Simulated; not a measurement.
# Nd2Co2SiC, PBE: a self-consistent calculation at fixed positions

Program: an electronic-structure code (development build), plane waves with its own PAW datasets. The cell is strained, with displaced atoms. It was generated, and needn't be a real material.

## Input

Lengths are in Å, energies in eV and positions fractional. Keys for the starting density, mixing and convergence are left out.

```yaml
crystal:
  lattice:
    - [-2.028165, 3.155097, 4.50415]
    - [4.051248, 0.050996, -0.037177]
    - [2.106288, 3.119333, -4.444764]
  atoms:
    - { symbol: Nd, position: [0.308597, 0.82044, 0.684735] }
    - { symbol: Nd, position: [0.687136, 0.18871, 0.303899] }
    - { symbol: Co, position: [0.797733, 0.504643, 0.797675] }
    - { symbol: Co, position: [0.208267, 0.498292, 0.207731] }
    - { symbol: Si, position: [0.999141, 0.003713, 0.002666] }
    - { symbol: C, position: [0.499859, 0.504056, 0.497358] }
kpoints:
  mp_grid: { grid: [4, 5, 4], shift: [0.5, 0.5, 0.5] }
magnetization:
  spin_polarized: false
scf:
  occupations: { method: fermi_dirac }
  lower_state_search: "off"
hamiltonian:
  pseudopotentials: { kind: paw }
  xc: pbe
basis:
  ecutwfc: 420
```

## Result

- Free energy: -25800.4908 eV per cell, -4300.0818 eV per atom (its zero depends on the PAW datasets)
- Energy extrapolated to zero smearing: -25799.8704 eV per cell
- Valence electrons: 70
- k-points at the start of the run: 40
- Spin: not polarised

Electrons near each atom are the smooth valence density's integral over a sphere (radii in Å: Nd 1.40, Co 1.39, Si 1.40, C 1.06). The spheres may overlap, only waves up to 11 Å⁻¹ are summed, and the values aren't ionic charges.

| Atom | Electrons |
|---|---|
| Nd 1 | 11.52 |
| Nd 2 | 11.52 |
| Co 3 | 17.02 |
| Co 4 | 17.10 |
| Si 5 | 3.37 |
| C 6 | 3.83 |

Long-wave Fourier components of the smooth valence density, as its integral over the cell times exp(-iG·r), in electrons:

| h k l | d, Å | Re | Im |
|---|---|---|---|
| 1 0 0 | 5.176 | -0.07 | -0.25 |
| 0 0 1 | 5.082 | 0.14 | -0.52 |
| 1 0 -1 | 4.455 | 21.1 | 0.26 |
| 1 -1 -1 | 3.713 | -23.3 | -0.11 |
| 0 1 0 | 3.661 | -22.2 | 0.10 |
| 0 1 1 | 3.442 | -19.1 | 0.02 |
| 1 -1 0 | 3.364 | -17.7 | -0.45 |
| 1 0 1 | 3.136 | -4.26 | 1.50 |
| 1 -1 -2 | 2.731 | 4.42 | -0.39 |
| 2 -1 -1 | 2.719 | 5.32 | 0.30 |
| 1 1 0 | 2.717 | 3.78 | 0.01 |
| 2 0 -1 | 2.705 | 15.5 | -0.18 |
| 1 0 -2 | 2.664 | 15.3 | -0.40 |
| 0 1 -1 | 2.651 | 4.36 | -0.64 |

This state isn't known to be the ground state.
